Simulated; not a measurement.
# Bi2Li2F8, PBE: a self-consistent calculation at fixed positions

Program: an electronic-structure code (development build), plane waves with its own PAW datasets. The cell is strained, with displaced atoms. It was generated, and needn't be a real material.

## Input

Lengths are in Å, energies in eV and positions fractional. Keys for the starting density, mixing and convergence are left out.

```yaml
crystal:
  lattice:
    - [0.021607, 5.421326, -0.057598]
    - [5.293417, 0.021607, -0.055523]
    - [2.716789, 2.78296, -5.871617]
  atoms:
    - { symbol: Bi, position: [0.009413, 0.028523, 0.980982] }
    - { symbol: Bi, position: [0.75097, 0.261262, 0.502879] }
    - { symbol: Li, position: [0.506393, 0.506917, 0.983382] }
    - { symbol: Li, position: [0.25178, 0.74664, 0.488886] }
    - { symbol: F, position: [0.330297, 0.39734, 0.650183] }
    - { symbol: F, position: [0.150031, 0.270534, 0.158193] }
    - { symbol: F, position: [0.029594, 0.963932, 0.653721] }
    - { symbol: F, position: [0.679112, 0.567626, 0.166654] }
    - { symbol: F, position: [0.430531, 0.866824, 0.838134] }
    - { symbol: F, position: [0.599039, 0.974653, 0.364791] }
    - { symbol: F, position: [0.73144, 0.318543, 0.849974] }
    - { symbol: F, position: [0.052312, 0.672363, 0.346249] }
kpoints:
  mp_grid: { grid: [4, 4, 3], shift: [0.5, 0.5, 0.0] }
magnetization:
  spin_polarized: false
scf:
  occupations: { method: fermi_dirac }
  lower_state_search: "off"
hamiltonian:
  pseudopotentials: { kind: paw }
  xc: pbe
basis:
  ecutwfc: 420
```

## Result

- Free energy: -31678.2954 eV per cell, -2639.8579 eV per atom (its zero depends on the PAW datasets)
- Energy extrapolated to zero smearing: -31678.2954 eV per cell
- Valence electrons: 92
- k-points at the start of the run: 24
- Spin: not polarised

Electrons near each atom are the smooth valence density's integral over a sphere (radii in Å: Bi 1.40, Li 1.40, F 0.96). The spheres may overlap, only waves up to 11 Å⁻¹ are summed, and the values aren't ionic charges.

| Atom | Electrons |
|---|---|
| Bi 1 | 12.38 |
| Bi 2 | 12.42 |
| Li 3 | 3.84 |
| Li 4 | 3.59 |
| F 5 | 6.71 |
| F 6 | 6.68 |
| F 7 | 6.68 |
| F 8 | 6.67 |
| F 9 | 6.70 |
| F 10 | 6.68 |
| F 11 | 6.71 |
| F 12 | 6.70 |

Long-wave Fourier components of the smooth valence density, as the integral over the cell of the density times exp(-iG·r), in electrons:

| h k l | d, Å | Re | Im |
|---|---|---|---|
| 0 0 1 | 5.813 | -1.61 | 1.71 |
| 1 0 1 | 4.953 | 8.22 | -7.94 |
| 1 0 0 | 4.873 | 7.23 | 7.34 |
| 0 1 1 | 4.855 | 9.11 | 8.36 |
| 0 1 0 | 4.780 | 7.08 | -11.0 |
| 1 1 1 | 3.801 | 1.48 | -1.28 |
| 1 -1 0 | 3.772 | 0.57 | 0.21 |
| 1 1 2 | 3.225 | 17.5 | 0.00 |
| 1 0 2 | 3.184 | -3.47 | -0.08 |
| 1 -1 1 | 3.164 | 18.2 | 1.11 |
| 1 -1 -1 | 3.164 | 17.6 | 0.22 |
| 0 1 2 | 3.158 | -2.91 | 1.93 |
| 1 1 0 | 3.139 | 17.6 | -4.24 |
| 1 0 -1 | 3.122 | -1.58 | 1.20 |

This state isn't known to be the ground state.
